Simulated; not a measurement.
# ZnCa, a composed functional: a self-consistent calculation at fixed positions

Program: an electronic-structure code (development build), plane waves with its own PAW datasets. The cell is a crystal's, with a point defect. It was generated, and needn't be a real material.

## Input

Lengths are in Å, energies in eV and positions fractional. Keys for the starting density, mixing and convergence are left out.

```yaml
crystal:
  lattice:
    - [-0.016937, 2.810638, 2.808078]
    - [2.805123, -0.000962, 2.792103]
    - [2.814385, 2.803925, -0.010224]
  atoms:
    - { symbol: Zn, position: [0.739737, 0.776662, 0.733255] }
    - { symbol: Ca, position: [0.249574, 0.223812, 0.233307] }
kpoints:
  mp_grid: { grid: [6, 6, 6], shift: [0.5, 0.0, 0.0] }
magnetization:
  spin_polarized: false
scf:
  occupations: { method: fermi_dirac }
  lower_state_search: "off"
hamiltonian:
  pseudopotentials: { kind: paw }
  xc: { exchange: r2scan, correlation: pbe }
basis:
  ecutwfc: 500
```

## Result

- Free energy: -5146.1159 eV per cell, -2573.0579 eV per atom (its zero depends on the PAW datasets)
- Energy extrapolated to zero smearing: -5146.0982 eV per cell
- Valence electrons: 22
- k-points at the start of the run: 108
- Spin: not polarised

Electrons near each atom are the smooth valence density's integral over a sphere (radii in Å: Zn 1.40, Ca 1.40). The spheres may overlap, only waves up to 11 Å⁻¹ are summed, and the values aren't ionic charges.

| Atom | Electrons |
|---|---|
| Zn 1 | 11.25 |
| Ca 2 | 8.57 |

Long-wave Fourier components of the smooth valence density, as its integral over the cell times exp(-iG·r), in electrons:

| h k l | d, Å | Re | Im |
|---|---|---|---|
| 1 0 0 | 3.260 | -0.55 | 2.83 |
| 0 0 1 | 3.250 | -0.30 | 2.85 |
| 0 1 0 | 3.236 | 2.45 | 2.81 |
| 1 1 1 | 3.234 | -1.58 | -3.08 |
| 0 1 1 | 2.818 | -13.2 | -0.87 |
| 1 0 1 | 2.808 | -13.2 | -1.93 |
| 1 1 0 | 2.805 | -13.2 | -0.02 |
| 1 0 -1 | 1.997 | 9.96 | -0.63 |
| 1 -1 0 | 1.992 | 9.74 | 0.88 |
| 2 1 1 | 1.986 | 9.78 | 1.40 |
| 1 1 2 | 1.986 | 9.64 | 2.00 |
| 0 1 -1 | 1.982 | 9.67 | -1.49 |
| 1 2 1 | 1.979 | 9.47 | 0.46 |
| 1 -1 -1 | 1.704 | 1.41 | -2.84 |

This state isn't known to be the ground state.
